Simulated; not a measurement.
# Ge2I2Pd4, a composed functional: a self-consistent calculation at fixed positions

Program: an electronic-structure code (development build), plane waves with its own PAW datasets. The cell is disordered. It was generated, and needn't be a real material.

## Input

Lengths are in Å, energies in eV and positions fractional. Keys for the starting density, mixing and convergence are left out.

```yaml
crystal:
  lattice:
    - [5.192644, 1.198972, -0.725851]
    - [0.880923, 6.175982, 0.071296]
    - [-0.482742, -0.415812, 5.515398]
  atoms:
    - { symbol: Ge, position: [0.461152, 0.716216, 0.637901] }
    - { symbol: Ge, position: [0.679969, 0.568844, 0.25511] }
    - { symbol: I, position: [0.049794, 0.142547, 0.414612] }
    - { symbol: I, position: [0.499925, 0.276179, 0.441465] }
    - { symbol: Pd, position: [0.100157, 0.698798, 0.214845] }
    - { symbol: Pd, position: [0.901004, 0.850209, 0.678909] }
    - { symbol: Pd, position: [0.342412, 0.976691, 0.035352] }
    - { symbol: Pd, position: [0.946502, 0.401169, 0.848024] }
kpoints:
  mp_grid: { grid: [4, 3, 4], shift: [0.0, 0.0, 0.0] }
magnetization:
  spin_polarized: false
scf:
  occupations: { method: fermi_dirac, width: 0.0795 }
  lower_state_search: "off"
hamiltonian:
  pseudopotentials: { kind: paw }
  xc: { exchange: { b88: 0.14, rpw86: 0.86 }, correlation: pbe }
basis:
  ecutwfc: 420
```

## Result

- Free energy: -51821.0054 eV per cell, -6477.6257 eV per atom (its zero depends on the PAW datasets)
- Energy extrapolated to zero smearing: -51820.9648 eV per cell
- Valence electrons: 134
- k-points at the start of the run: 26
- Spin: not polarised

Electrons near each atom are the smooth valence density's integral over a sphere (radii in Å: Ge 1.40, I 1.40, Pd 1.40). The spheres may overlap, only waves up to 11 Å⁻¹ are summed, and the values aren't ionic charges.

| Atom | Electrons |
|---|---|
| Ge 1 | 12.86 |
| Ge 2 | 12.86 |
| I 3 | 15.22 |
| I 4 | 15.21 |
| Pd 5 | 17.24 |
| Pd 6 | 17.15 |
| Pd 7 | 17.21 |
| Pd 8 | 17.17 |

Long-wave Fourier components of the smooth valence density, as its integral over the cell times exp(-iG·r), in electrons:

| h k l | d, Å | Re | Im |
|---|---|---|---|
| 0 1 0 | 5.831 | -0.09 | 12.9 |
| 0 0 1 | 5.397 | -12.5 | -6.94 |
| 1 0 0 | 4.900 | 13.4 | -4.07 |
| 1 1 0 | 4.630 | 1.87 | -18.0 |
| 1 0 -1 | 4.114 | 18.1 | -16.2 |
| 0 1 1 | 3.979 | -3.50 | 12.1 |
| 0 1 -1 | 3.943 | 2.56 | 3.22 |
| 1 1 -1 | 3.931 | -19.9 | -8.03 |
| 1 0 1 | 3.282 | -4.36 | -2.49 |
| 1 -1 0 | 3.237 | -0.41 | -17.9 |
| 1 1 1 | 3.206 | -14.4 | -22.0 |
| 1 2 0 | 3.008 | -8.48 | 10.1 |
| 1 -1 -1 | 2.984 | -7.57 | -7.30 |
| 0 2 0 | 2.916 | -11.9 | 0.59 |

This state isn't known to be the ground state.
